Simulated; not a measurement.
# In2Ni2O6, PBE: a self-consistent calculation at fixed positions

Program: an electronic-structure code (development build), plane waves with its own PAW datasets. The cell is a known structure type with other elements put in, then strained and with its atoms displaced. It was generated, and needn't be a real material.

## Input

Lengths are in Å, energies in eV and positions fractional. Keys for the starting density, mixing and convergence are left out.

```yaml
crystal:
  lattice:
    - [3.306185, -0.019423, 0.11858]
    - [-1.669914, 2.872905, -0.04141]
    - [0.433938, 0.075553, 12.233249]
  atoms:
    - { symbol: In, position: [0.019611, 0.035766, 0.011462] }
    - { symbol: In, position: [0.967184, 0.049087, 0.511552] }
    - { symbol: Ni, position: [0.662423, 0.363156, 0.233946] }
    - { symbol: Ni, position: [0.30197, 0.634327, 0.761496] }
    - { symbol: O, position: [0.649835, 0.374215, 0.096816] }
    - { symbol: O, position: [0.266625, 0.57863, 0.595499] }
    - { symbol: O, position: [0.724811, 0.392091, 0.426049] }
    - { symbol: O, position: [0.315381, 0.596428, 0.921999] }
    - { symbol: O, position: [0.057225, 0.036001, 0.237569] }
    - { symbol: O, position: [0.01184, 0.011857, 0.726134] }
kpoints:
  mp_grid: { grid: [6, 6, 2], shift: [0.5, 0.0, 0.5] }
magnetization:
  spin_polarized: false
scf:
  occupations: { method: fermi_dirac }
  lower_state_search: "off"
hamiltonian:
  pseudopotentials: { kind: paw }
  xc: pbe
basis:
  ecutwfc: 420
```

## Result

- Free energy: -26272.7547 eV per cell, -2627.2755 eV per atom (its zero depends on the PAW datasets)
- Energy extrapolated to zero smearing: -26272.6783 eV per cell
- Valence electrons: 98
- k-points at the start of the run: 36
- Spin: not polarised

Electrons near each atom are the smooth valence density's integral over a sphere (radii in Å: In 1.40, Ni 1.38, O 0.95). The spheres may overlap, only waves up to 11 Å⁻¹ are summed, and the values aren't ionic charges.

| Atom | Electrons |
|---|---|
| In 1 | 11.78 |
| In 2 | 11.97 |
| Ni 3 | 18.77 |
| Ni 4 | 17.95 |
| O 5 | 5.82 |
| O 6 | 5.73 |
| O 7 | 5.63 |
| O 8 | 5.71 |
| O 9 | 5.67 |
| O 10 | 5.57 |

Long-wave Fourier components of the smooth valence density, as its integral over the cell times exp(-iG·r), in electrons:

| h k l | d, Å | Re | Im |
|---|---|---|---|
| 0 0 1 | 12.209 | 2.47 | 0.09 |
| 0 0 2 | 6.104 | -11.1 | -7.91 |
| 0 0 3 | 4.070 | -7.21 | 0.13 |
| 0 0 4 | 3.052 | 38.1 | 3.50 |
| 1 -1 0 | 2.874 | 6.30 | 2.84 |
| 0 1 0 | 2.863 | -8.73 | -6.46 |
| 1 0 0 | 2.844 | 6.04 | -2.95 |
| 1 -1 1 | 2.833 | -31.1 | -5.48 |
| 1 0 1 | 2.812 | 26.3 | 0.44 |
| 0 1 1 | 2.795 | -26.4 | -0.14 |
| 0 1 -1 | 2.779 | 24.1 | 1.38 |
| 1 -1 -1 | 2.764 | 34.0 | -0.38 |
| 1 0 -1 | 2.729 | -33.3 | -6.39 |
| 1 -1 2 | 2.658 | 7.77 | 1.46 |

This state isn't known to be the ground state.
